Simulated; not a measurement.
# Ni2VB, r2SCAN: a self-consistent calculation at fixed positions

Program: an electronic-structure code (development build), plane waves with its own PAW datasets. The cell is a known structure type with other elements put in, then strained and with its atoms displaced. It was generated, and needn't be a real material.

## Input

Lengths are in Å, energies in eV and positions fractional. Keys for the starting density, mixing and convergence are left out.

```yaml
crystal:
  lattice:
    - [0.004073, 2.762391, 2.764593]
    - [2.745283, 0.007148, 2.761519]
    - [2.734322, 2.748356, 0.018109]
  atoms:
    - { symbol: Ni, position: [0.255837, 0.259521, 0.25302] }
    - { symbol: Ni, position: [0.740955, 0.739712, 0.75199] }
    - { symbol: V, position: [0.485688, 0.526105, 0.501249] }
    - { symbol: B, position: [0.995633, 0.99437, 0.998821] }
kpoints:
  mp_grid: { grid: [6, 6, 6], shift: [0.0, 0.5, 0.0] }
magnetization:
  spin_polarized: false
scf:
  occupations: { method: fermi_dirac }
  lower_state_search: "off"
hamiltonian:
  pseudopotentials: { kind: paw }
  xc: r2scan
basis:
  ecutwfc: 500
```

## Result

- Free energy: -14763.9299 eV per cell, -3690.9825 eV per atom (its zero depends on the PAW datasets)
- Energy extrapolated to zero smearing: -14763.8812 eV per cell
- Valence electrons: 52
- k-points at the start of the run: 108
- Spin: not polarised

Electrons near each atom are the smooth valence density's integral over a sphere (radii in Å: Ni 1.38, V 1.40, B 1.15). The spheres may overlap, only waves up to 11 Å⁻¹ are summed, and the values aren't ionic charges.

| Atom | Electrons |
|---|---|
| Ni 1 | 18.16 |
| Ni 2 | 18.16 |
| V 3 | 12.60 |
| B 4 | 2.59 |

Long-wave Fourier components of the smooth valence density, as its integral over the cell times exp(-iG·r), in electrons:

| h k l | d, Å | Re | Im |
|---|---|---|---|
| 1 1 1 | 3.184 | -4.05 | 0.81 |
| 1 0 0 | 3.178 | -8.50 | -0.76 |
| 0 1 0 | 3.173 | -8.85 | 1.48 |
| 0 0 1 | 3.156 | -7.29 | 0.08 |
| 1 1 0 | 2.754 | -17.1 | -0.84 |
| 1 0 1 | 2.752 | -17.2 | 0.84 |
| 0 1 1 | 2.738 | -17.3 | -0.95 |
| 2 1 1 | 1.954 | 26.1 | 0.22 |
| 1 2 1 | 1.947 | 25.8 | -1.30 |
| 1 -1 0 | 1.943 | 26.1 | 1.51 |
| 0 1 -1 | 1.939 | 26.1 | -0.46 |
| 1 1 2 | 1.938 | 26.0 | -0.84 |
| 1 0 -1 | 1.936 | 26.1 | 1.06 |
| 2 2 1 | 1.665 | -8.11 | 0.68 |

This state isn't known to be the ground state.
